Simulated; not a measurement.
# Sr4Zn2As4, r2SCAN: a self-consistent calculation at fixed positions

Program: an electronic-structure code (development build), plane waves with its own PAW datasets. The cell is a known structure type with other elements put in, then strained and with its atoms displaced. It was generated, and needn't be a real material.

## Input

Lengths are in Å, energies in eV and positions fractional. Keys for the starting density, mixing and convergence are left out.

```yaml
crystal:
  lattice:
    - [4.230544, -0.009174, -0.001709]
    - [2.132713, -7.910821, -0.032597]
    - [0.002918, -0.028499, -7.166321]
  atoms:
    - { symbol: Sr, position: [0.290003, 0.406487, 0.407584] }
    - { symbol: Sr, position: [0.698048, 0.591297, 0.901646] }
    - { symbol: Sr, position: [0.445443, 0.069618, 0.737674] }
    - { symbol: Sr, position: [0.543777, 0.941796, 0.248666] }
    - { symbol: Zn, position: [0.092572, 0.810272, 0.582272] }
    - { symbol: Zn, position: [0.923651, 0.184034, 0.078321] }
    - { symbol: As, position: [0.0689, 0.882094, 0.94281] }
    - { symbol: As, position: [0.93075, 0.118921, 0.447783] }
    - { symbol: As, position: [0.319422, 0.350188, 0.990654] }
    - { symbol: As, position: [0.676122, 0.649972, 0.484217] }
kpoints:
  mp_grid: { grid: [5, 3, 3], shift: [0.0, 0.0, 0.0] }
magnetization:
  spin_polarized: false
scf:
  occupations: { method: fermi_dirac, width: 0.06 }
  lower_state_search: "off"
hamiltonian:
  pseudopotentials: { kind: paw }
  xc: r2scan
basis:
  ecutwfc: 500
```

## Result

- Free energy: -40340.6373 eV per cell, -4034.0637 eV per atom (its zero depends on the PAW datasets)
- Energy extrapolated to zero smearing: -40340.6373 eV per cell
- Valence electrons: 124
- k-points at the start of the run: 23
- Spin: not polarised

Electrons near each atom are the smooth valence density's integral over a sphere (radii in Å: Sr 1.40, Zn 1.40, As 1.40). The spheres may overlap, only waves up to 11 Å⁻¹ are summed, and the values aren't ionic charges.

| Atom | Electrons |
|---|---|
| Sr 1 | 8.11 |
| Sr 2 | 8.09 |
| Sr 3 | 8.20 |
| Sr 4 | 8.21 |
| Zn 5 | 11.31 |
| Zn 6 | 11.33 |
| As 7 | 14.30 |
| As 8 | 14.34 |
| As 9 | 14.30 |
| As 10 | 14.31 |

Long-wave Fourier components of the smooth valence density, as its integral over the cell times exp(-iG·r), in electrons:

| h k l | d, Å | Re | Im |
|---|---|---|---|
| 0 1 0 | 7.906 | 14.4 | -0.57 |
| 0 0 1 | 7.166 | -0.71 | 0.32 |
| 0 1 1 | 5.331 | -12.6 | -14.3 |
| 0 1 -1 | 5.289 | 12.3 | -14.4 |
| 1 1 0 | 4.091 | 11.0 | -0.86 |
| 1 0 0 | 4.082 | 12.6 | -1.51 |
| 0 2 0 | 3.953 | -5.43 | -1.04 |
| 0 0 2 | 3.583 | 42.6 | 11.8 |
| 1 1 1 | 3.557 | -3.99 | 9.02 |
| 1 0 -1 | 3.549 | -5.88 | -12.5 |
| 1 1 -1 | 3.549 | 4.35 | 6.85 |
| 1 0 1 | 3.545 | 7.35 | -11.9 |
| 0 2 1 | 3.473 | -1.71 | 22.3 |
| 0 2 -1 | 3.450 | 2.32 | 23.4 |

This state isn't known to be the ground state.
